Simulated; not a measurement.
# O8La4AuLi, LDA: a self-consistent calculation at fixed positions

Program: an electronic-structure code (development build), plane waves with its own PAW datasets. The cell is a slab in vacuum. It was generated, and needn't be a real material.

## Input

Lengths are in Å, energies in eV and positions fractional. Keys for the starting density, mixing and convergence are left out.

```yaml
crystal:
  lattice:
    - [5.850413, 0.0, 0.0]
    - [-0.023895, -7.012684, 0.0]
    - [0.0, 0.0, 17.240646]
  atoms:
    - { symbol: O, position: [0.754963, 0.740278, 0.205075] }
    - { symbol: O, position: [0.288951, 0.962665, 0.055731] }
    - { symbol: O, position: [0.779005, 0.978832, 0.049566] }
    - { symbol: O, position: [0.277843, 0.780915, 0.209216] }
    - { symbol: La, position: [0.963252, 0.246185, 0.014603] }
    - { symbol: La, position: [0.97659, 0.429283, 0.250753] }
    - { symbol: La, position: [0.435989, 0.636569, 0.08647] }
    - { symbol: La, position: [0.499355, 0.092089, 0.167756] }
    - { symbol: Au, position: [0.483256, 0.691115, 0.277556] }
    - { symbol: O, position: [0.747616, 0.1377, 0.287607] }
    - { symbol: O, position: [0.252237, 0.344066, 0.122266] }
    - { symbol: O, position: [0.242091, 0.153652, 0.283502] }
    - { symbol: O, position: [0.742812, 0.369933, 0.121873] }
    - { symbol: Li, position: [0.967822, 0.838402, 0.119781] }
kpoints:
  mp_grid: { grid: [3, 3, 1], shift: [0.5, 0.0, 0.0] }
magnetization:
  spin_polarized: false
scf:
  occupations: { method: fermi_dirac }
  lower_state_search: "off"
hamiltonian:
  pseudopotentials: { kind: paw }
  xc: lda
basis:
  ecutwfc: 420
```

## Result

- Free energy: -41814.9579 eV per cell, -2986.7827 eV per atom (its zero depends on the PAW datasets)
- Energy extrapolated to zero smearing: -41814.8463 eV per cell
- Valence electrons: 114
- k-points at the start of the run: 5
- Spin: not polarised

Electrons near each atom are the smooth valence density's integral over a sphere (radii in Å: O 0.95, La 1.40, Au 1.40, Li 1.40). The spheres may overlap, only waves up to 11 Å⁻¹ are summed, and the values aren't ionic charges.

| Atom | Electrons |
|---|---|
| O 1 | 5.52 |
| O 2 | 5.49 |
| O 3 | 5.54 |
| O 4 | 5.67 |
| La 5 | 8.22 |
| La 6 | 8.06 |
| La 7 | 8.17 |
| La 8 | 8.18 |
| Au 9 | 18.18 |
| O 10 | 5.34 |
| O 11 | 5.56 |
| O 12 | 5.34 |
| O 13 | 5.54 |
| Li 14 | 3.07 |

Long-wave Fourier components of the smooth valence density, as the integral over the cell of the density times exp(-iG·r), in electrons:

| h k l | d, Å | Re | Im |
|---|---|---|---|
| 0 0 1 | 17.241 | 44.0 | -82.2 |
| 0 0 2 | 8.620 | -28.1 | -35.0 |
| 0 1 0 | 7.013 | 1.97 | 2.73 |
| 0 1 1 | 6.496 | 13.5 | -2.73 |
| 0 1 -1 | 6.496 | -2.58 | -8.49 |
| 1 0 0 | 5.850 | -15.1 | -1.27 |
| 0 0 3 | 5.747 | 3.49 | 8.59 |
| 1 0 1 | 5.540 | -0.57 | 17.3 |
| 1 0 -1 | 5.540 | 3.04 | -17.3 |
| 0 1 2 | 5.440 | 8.05 | -14.7 |
| 0 1 -2 | 5.440 | 10.0 | -12.3 |
| 1 0 2 | 4.841 | 14.0 | 5.43 |
| 1 0 -2 | 4.841 | 16.6 | -2.72 |
| 1 -1 0 | 4.500 | -5.25 | 23.2 |

This state isn't known to be the ground state.
